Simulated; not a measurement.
# KAlS2O8, r2SCAN: a self-consistent calculation at fixed positions

Program: an electronic-structure code (development build), plane waves with its own PAW datasets. The cell is strained, with displaced atoms. It was generated, and needn't be a real material.

## Input

Lengths are in Å, energies in eV and positions fractional. Keys for the starting density, mixing and convergence are left out.

```yaml
crystal:
  lattice:
    - [4.768896, 0.003734, -0.001951]
    - [-2.381214, 4.134306, 0.001554]
    - [-0.0033, 0.001129, 8.066932]
  atoms:
    - { symbol: K, position: [0.944623, 0.983754, 0.007091] }
    - { symbol: Al, position: [0.972808, 0.928551, 0.495477] }
    - { symbol: S, position: [0.297361, 0.70694, 0.226627] }
    - { symbol: S, position: [0.68653, 0.375404, 0.773057] }
    - { symbol: O, position: [0.321607, 0.605706, 0.023182] }
    - { symbol: O, position: [0.657285, 0.334057, 0.988096] }
    - { symbol: O, position: [0.29501, 0.343693, 0.346463] }
    - { symbol: O, position: [0.673633, 0.971758, 0.316896] }
    - { symbol: O, position: [0.996331, 0.682048, 0.324126] }
    - { symbol: O, position: [0.322354, 0.343717, 0.691814] }
    - { symbol: O, position: [0.975284, 0.736817, 0.684439] }
    - { symbol: O, position: [0.642393, 0.958762, 0.688279] }
kpoints:
  mp_grid: { grid: [4, 4, 3], shift: [0.5, 0.5, 0.5] }
magnetization:
  spin_polarized: false
scf:
  occupations: { method: fermi_dirac }
  lower_state_search: "off"
hamiltonian:
  pseudopotentials: { kind: paw }
  xc: r2scan
basis:
  ecutwfc: 500
```

## Result

- Free energy: -8431.2752 eV per cell, -702.6063 eV per atom (its zero depends on the PAW datasets)
- Energy extrapolated to zero smearing: -8431.2707 eV per cell
- Valence electrons: 72
- k-points at the start of the run: 24
- Spin: not polarised

Electrons near each atom are the smooth valence density's integral over a sphere (radii in Å: K 1.40, Al 1.40, S 1.32, O 0.95). The spheres may overlap, only waves up to 11 Å⁻¹ are summed, and the values aren't ionic charges.

| Atom | Electrons |
|---|---|
| K 1 | 7.91 |
| Al 2 | 2.63 |
| S 3 | 6.46 |
| S 4 | 5.93 |
| O 5 | 5.52 |
| O 6 | 5.54 |
| O 7 | 5.50 |
| O 8 | 5.60 |
| O 9 | 5.82 |
| O 10 | 5.52 |
| O 11 | 5.72 |
| O 12 | 5.41 |

Long-wave Fourier components of the smooth valence density, as the integral over the cell of the density times exp(-iG·r), in electrons:

| h k l | d, Å | Re | Im |
|---|---|---|---|
| 0 0 1 | 8.067 | 4.01 | 0.04 |
| 0 1 0 | 4.136 | -0.97 | 4.01 |
| 1 0 0 | 4.134 | 0.37 | 1.78 |
| 1 -1 0 | 4.129 | 4.36 | 2.50 |
| 0 0 2 | 4.034 | -8.57 | 0.80 |
| 0 1 1 | 3.681 | 3.66 | -1.79 |
| 0 1 -1 | 3.680 | -6.74 | -1.82 |
| 1 0 -1 | 3.680 | 5.59 | 4.37 |
| 1 0 1 | 3.678 | -6.92 | 0.32 |
| 1 -1 -1 | 3.677 | -7.61 | -2.11 |
| 1 -1 1 | 3.674 | 5.62 | 4.28 |
| 0 1 2 | 2.888 | 3.22 | -5.15 |
| 1 0 -2 | 2.888 | 3.01 | -0.06 |
| 0 1 -2 | 2.887 | -4.00 | -2.06 |

This state isn't known to be the ground state.
